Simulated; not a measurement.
# YbAu2, PBEsol: a self-consistent calculation at fixed positions

Program: an electronic-structure code (development build), plane waves with its own PAW datasets. The cell is strained, with displaced atoms. It was generated, and needn't be a real material.

## Input

Lengths are in Å, energies in eV and positions fractional. Keys for the starting density, mixing and convergence are left out.

```yaml
crystal:
  lattice:
    - [0.01272, 3.710427, 0.000514]
    - [3.687015, 0.01272, 0.010675]
    - [1.836794, 1.860944, -4.393235]
  atoms:
    - { symbol: Yb, position: [0.97873, 0.940726, 0.029494] }
    - { symbol: Au, position: [0.290901, 0.301541, 0.345659] }
    - { symbol: Au, position: [0.64304, 0.636991, 0.647943] }
kpoints:
  mp_grid: { grid: [5, 5, 4], shift: [0.5, 0.5, 0.5] }
magnetization:
  spin_polarized: false
scf:
  occupations: { method: fermi_dirac, width: 0.1031 }
  lower_state_search: "off"
hamiltonian:
  pseudopotentials: { kind: paw }
  xc: pbesol
basis:
  ecutwfc: 420
```

## Result

- Free energy: -39692.7365 eV per cell, -13230.9122 eV per atom (its zero depends on the PAW datasets)
- Energy extrapolated to zero smearing: -39692.6533 eV per cell
- Valence electrons: 62
- k-points at the start of the run: 50
- Spin: not polarised

Electrons near each atom are the smooth valence density's integral over a sphere (radii in Å: Yb 1.40, Au 1.40). The spheres may overlap, only waves up to 11 Å⁻¹ are summed, and the values aren't ionic charges.

| Atom | Electrons |
|---|---|
| Yb 1 | 22.15 |
| Au 2 | 17.91 |
| Au 3 | 17.89 |

Long-wave Fourier components of the smooth valence density, as the integral over the cell of the density times exp(-iG·r), in electrons:

| h k l | d, Å | Re | Im |
|---|---|---|---|
| 0 0 1 | 4.399 | 1.81 | -3.98 |
| 1 0 0 | 3.419 | 6.07 | -0.05 |
| 1 0 1 | 3.418 | 5.79 | -3.68 |
| 0 1 0 | 3.408 | 3.80 | 3.96 |
| 0 1 1 | 3.393 | 6.65 | 0.96 |
| 1 1 1 | 2.624 | 33.0 | 13.1 |
| 1 -1 0 | 2.606 | 34.8 | -3.24 |
| 0 1 -1 | 2.302 | 28.5 | 10.1 |
| 1 0 -1 | 2.301 | 29.7 | 7.43 |
| 1 0 2 | 2.300 | 29.9 | 1.07 |
| 0 1 2 | 2.288 | 30.0 | 3.97 |
| 1 1 0 | 2.258 | 3.06 | 2.84 |
| 1 1 2 | 2.249 | 3.99 | -2.57 |
| 1 -1 1 | 2.246 | 3.12 | -5.81 |

This state isn't known to be the ground state.
